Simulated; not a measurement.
# Ga8Mn8Pt8, a composed functional: a self-consistent calculation at fixed positions

Program: an electronic-structure code (development build), plane waves with its own PAW datasets. The cell is a crystal's, with a point defect. It was generated, and needn't be a real material.

## Input

Lengths are in Å, energies in eV and positions fractional. Keys for the starting density, mixing and convergence are left out.

```yaml
crystal:
  lattice:
    - [8.383483, -0.022944, -0.019491]
    - [-4.211612, 7.33224, 0.007325]
    - [-0.012555, -0.0018, 5.388934]
  atoms:
    - { symbol: Ga, position: [0.134848, 0.331442, 0.782013] }
    - { symbol: Ga, position: [0.177387, 0.802589, 0.80586] }
    - { symbol: Mn, position: [0.657689, 0.346263, 0.760891] }
    - { symbol: Ga, position: [0.6623, 0.843675, 0.749236] }
    - { symbol: Ga, position: [0.333176, 0.17483, 0.209954] }
    - { symbol: Ga, position: [0.291213, 0.664431, 0.26568] }
    - { symbol: Ga, position: [0.871295, 0.198297, 0.295669] }
    - { symbol: Ga, position: [0.801011, 0.613496, 0.302589] }
    - { symbol: Pt, position: [0.179454, 0.36478, 0.26475] }
    - { symbol: Pt, position: [0.136275, 0.798209, 0.228313] }
    - { symbol: Pt, position: [0.655112, 0.324239, 0.247522] }
    - { symbol: Pt, position: [0.637274, 0.83269, 0.239379] }
    - { symbol: Pt, position: [0.355084, 0.164085, 0.720874] }
    - { symbol: Pt, position: [0.345329, 0.682802, 0.742567] }
    - { symbol: Pt, position: [0.823434, 0.172018, 0.713831] }
    - { symbol: Pt, position: [0.824296, 0.662844, 0.768853] }
    - { symbol: Mn, position: [0.011574, 0.014326, 0.986568] }
    - { symbol: Mn, position: [0.986427, 0.497363, 0.011651] }
    - { symbol: Mn, position: [0.509534, 0.003499, 0.018534] }
    - { symbol: Mn, position: [0.479277, 0.508008, 0.929101] }
    - { symbol: Mn, position: [0.004338, 0.979259, 0.484665] }
    - { symbol: Mn, position: [0.00767, 0.492376, 0.524798] }
    - { symbol: Mn, position: [0.535002, 0.97821, 0.444619] }
    - { symbol: Ga, position: [0.494578, 0.473304, 0.523626] }
kpoints:
  mp_grid: { grid: [3, 3, 4], shift: [0.0, 0.0, 0.0] }
magnetization:
  spin_polarized: false
scf:
  occupations: { method: fermi_dirac }
  lower_state_search: "off"
hamiltonian:
  pseudopotentials: { kind: paw }
  xc:
    exchange: { pbe: { weight: 1.0, kappa: 0.609, mu: 0.1185 } }
    correlation: { pbe: { weight: 1.0, beta: 0.0854 } }
basis:
  ecutwfc: 420
```

## Result

- Free energy: -159475.5249 eV per cell, -6644.8135 eV per atom (its zero depends on the PAW datasets)
- Energy extrapolated to zero smearing: -159474.9436 eV per cell
- Valence electrons: 368
- k-points at the start of the run: 19
- Spin: not polarised

Electrons near each atom are the smooth valence density's integral over a sphere (radii in Å: Ga 1.40, Mn 1.40, Pt 1.40). The spheres may overlap, only waves up to 11 Å⁻¹ are summed, and the values aren't ionic charges.

| Atom | Electrons |
|---|---|
| Ga 1 | 12.61 |
| Ga 2 | 13.00 |
| Mn 3 | 15.24 |
| Ga 4 | 12.77 |
| Ga 5 | 12.45 |
| Ga 6 | 13.36 |
| Ga 7 | 12.90 |
| Ga 8 | 12.86 |
| Pt 9 | 17.43 |
| Pt 10 | 17.47 |
| Pt 11 | 17.42 |
| Pt 12 | 17.31 |
| Pt 13 | 17.18 |
| Pt 14 | 17.52 |
| Pt 15 | 17.40 |
| Pt 16 | 17.24 |
| Mn 17 | 14.36 |
| Mn 18 | 14.81 |
| Mn 19 | 14.69 |
| Mn 20 | 14.81 |
| Mn 21 | 14.29 |
| Mn 22 | 14.86 |
| Mn 23 | 15.25 |
| Ga 24 | 12.57 |

Long-wave Fourier components of the smooth valence density, as the integral over the cell of the density times exp(-iG·r), in electrons:

| h k l | d, Å | Re | Im |
|---|---|---|---|
| 0 1 0 | 7.321 | -11.7 | -1.21 |
| 1 -1 0 | 7.292 | -17.2 | 3.98 |
| 1 0 0 | 7.258 | -2.04 | 2.60 |
| 0 0 1 | 5.389 | 0.19 | 4.15 |
| 1 -1 -1 | 4.342 | -1.41 | -19.3 |
| 0 1 -1 | 4.341 | 1.17 | 12.1 |
| 0 1 1 | 4.338 | 1.59 | -1.13 |
| 1 0 -1 | 4.336 | 4.15 | -5.03 |
| 1 -1 1 | 4.326 | 1.54 | 2.79 |
| 1 0 1 | 4.318 | -7.81 | -17.0 |
| 1 -2 0 | 4.228 | 7.36 | 15.4 |
| 1 1 0 | 4.208 | -0.62 | 2.88 |
| 2 -1 0 | 4.192 | 2.34 | 0.11 |
| 0 2 0 | 3.660 | -2.05 | 7.55 |

This state isn't known to be the ground state. Spin polarisation was switched off, and a magnetic state may lie much lower.
